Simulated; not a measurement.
# Ce2Ge2O8, PBEsol: a self-consistent calculation at fixed positions

Program: an electronic-structure code (development build), plane waves with its own PAW datasets. The cell is a known structure type with other elements put in, then strained and with its atoms displaced. It was generated, and needn't be a real material.

## Input

Lengths are in Å, energies in eV and positions fractional. Keys for the starting density, mixing and convergence are left out.

```yaml
crystal:
  lattice:
    - [-3.47702, 3.476149, 3.095312]
    - [3.47786, -3.47712, 3.097346]
    - [3.475484, 3.475585, -3.096403]
  atoms:
    - { symbol: Ce, position: [0.865784, 0.123661, 0.740701] }
    - { symbol: Ce, position: [0.12142, 0.871554, 0.250212] }
    - { symbol: Ge, position: [0.375042, 0.624453, 0.744418] }
    - { symbol: Ge, position: [0.618844, 0.371804, 0.246083] }
    - { symbol: O, position: [0.263147, 0.190634, 0.072268] }
    - { symbol: O, position: [0.191262, 0.624067, 0.931913] }
    - { symbol: O, position: [0.634288, 0.198036, 0.429686] }
    - { symbol: O, position: [0.199648, 0.273703, 0.565491] }
    - { symbol: O, position: [0.725312, 0.80197, 0.921595] }
    - { symbol: O, position: [0.807171, 0.737953, 0.438016] }
    - { symbol: O, position: [0.375146, 0.807543, 0.581978] }
    - { symbol: O, position: [0.799799, 0.37292, 0.078297] }
kpoints:
  mp_grid: { grid: [4, 4, 4], shift: [0.0, 0.0, 0.0] }
magnetization:
  spin_polarized: false
scf:
  occupations: { method: fermi_dirac }
  lower_state_search: "off"
hamiltonian:
  pseudopotentials: { kind: paw }
  xc: pbesol
basis:
  ecutwfc: 420
```

## Result

- Free energy: -25971.7429 eV per cell, -2164.3119 eV per atom (its zero depends on the PAW datasets)
- Energy extrapolated to zero smearing: -25971.7427 eV per cell
- Valence electrons: 100
- k-points at the start of the run: 36
- Spin: not polarised

Electrons near each atom are the smooth valence density's integral over a sphere (radii in Å: Ce 1.40, Ge 1.40, O 0.95). The spheres may overlap, only waves up to 11 Å⁻¹ are summed, and the values aren't ionic charges.

| Atom | Electrons |
|---|---|
| Ce 1 | 9.50 |
| Ce 2 | 9.46 |
| Ge 3 | 16.57 |
| Ge 4 | 16.32 |
| O 5 | 5.84 |
| O 6 | 5.79 |
| O 7 | 5.84 |
| O 8 | 5.87 |
| O 9 | 5.87 |
| O 10 | 5.81 |
| O 11 | 5.91 |
| O 12 | 5.88 |

Long-wave Fourier components of the smooth valence density, as its integral over the cell times exp(-iG·r), in electrons:

| h k l | d, Å | Re | Im |
|---|---|---|---|
| 1 -1 0 | 4.917 | -0.43 | 0.22 |
| 0 0 1 | 4.915 | -0.83 | 0.34 |
| 0 1 0 | 4.625 | -6.78 | -0.04 |
| 0 1 -1 | 4.625 | 8.11 | -0.14 |
| 1 0 -1 | 4.624 | -6.93 | 0.39 |
| 1 0 0 | 4.623 | -7.37 | 0.31 |
| 1 -1 -1 | 3.477 | 38.6 | -0.82 |
| 1 -1 1 | 3.476 | -39.2 | -1.39 |
| 1 1 -1 | 3.096 | -0.63 | -0.05 |
| 1 -2 0 | 2.780 | 17.5 | -0.32 |
| 1 -2 1 | 2.779 | 18.7 | 0.23 |
| 2 -1 -1 | 2.779 | -17.7 | 0.56 |
| 0 1 1 | 2.779 | -18.8 | -0.01 |
| 2 -1 0 | 2.779 | 16.8 | -0.63 |

This state isn't known to be the ground state.
